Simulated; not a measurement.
# SnCl6, PBE: a self-consistent calculation at fixed positions

Program: an electronic-structure code (development build), plane waves with its own PAW datasets. The cell is a slab in vacuum. It was generated, and needn't be a real material.

## Input

Lengths are in Å, energies in eV and positions fractional. Keys for the starting density, mixing and convergence are left out.

```yaml
crystal:
  lattice:
    - [6.249112, 0.0, 0.0]
    - [3.135463, 5.516469, 0.0]
    - [0.0, 0.0, 13.566418]
  atoms:
    - { symbol: Sn, position: [0.67751, 0.744185, 0.372601] }
    - { symbol: Cl, position: [0.316847, 0.026327, 0.051541] }
    - { symbol: Cl, position: [0.741474, 0.344056, 0.05258] }
    - { symbol: Cl, position: [0.02809, 0.749136, 0.039591] }
    - { symbol: Cl, position: [0.419422, 0.72011, 0.27072] }
    - { symbol: Cl, position: [0.992876, 0.424547, 0.260281] }
    - { symbol: Cl, position: [0.688764, 0.989033, 0.260654] }
kpoints:
  mp_grid: { grid: [4, 3, 1], shift: [0.0, 0.5, 0.0] }
magnetization:
  spin_polarized: false
scf:
  occupations: { method: fermi_dirac }
  lower_state_search: "off"
hamiltonian:
  pseudopotentials: { kind: paw }
  xc: pbe
basis:
  ecutwfc: 420
```

## Result

- Free energy: -12498.9472 eV per cell, -1785.5639 eV per atom (its zero depends on the PAW datasets)
- Energy extrapolated to zero smearing: -12498.6816 eV per cell
- Valence electrons: 56
- k-points at the start of the run: 7
- Spin: not polarised

Electrons near each atom are the smooth valence density's integral over a sphere (radii in Å: Sn 1.40, Cl 1.28). The spheres may overlap, only waves up to 11 Å⁻¹ are summed, and the values aren't ionic charges.

| Atom | Electrons |
|---|---|
| Sn 1 | 12.47 |
| Cl 2 | 5.83 |
| Cl 3 | 5.83 |
| Cl 4 | 5.83 |
| Cl 5 | 6.27 |
| Cl 6 | 6.07 |
| Cl 7 | 6.25 |

Long-wave Fourier components of the smooth valence density, as its integral over the cell times exp(-iG·r), in electrons:

| h k l | d, Å | Re | Im |
|---|---|---|---|
| 0 0 1 | 13.566 | 8.42 | -35.9 |
| 0 0 2 | 6.783 | -3.63 | 5.11 |
| 0 1 0 | 5.516 | 1.48 | 14.8 |
| 1 1 0 | 5.442 | -11.1 | -9.43 |
| 1 0 0 | 5.433 | -3.41 | 12.4 |
| 0 1 1 | 5.110 | 13.3 | -8.07 |
| 0 1 -1 | 5.110 | -8.17 | -8.11 |
| 1 1 1 | 5.051 | 2.49 | 12.1 |
| 1 1 -1 | 5.051 | 15.9 | -7.55 |
| 1 0 1 | 5.043 | 16.3 | -3.10 |
| 1 0 -1 | 5.043 | -3.15 | -11.6 |
| 0 0 3 | 4.522 | 21.3 | -3.89 |
| 0 1 2 | 4.280 | -9.82 | -4.39 |
| 0 1 -2 | 4.280 | 13.9 | -0.91 |

This state isn't known to be the ground state.
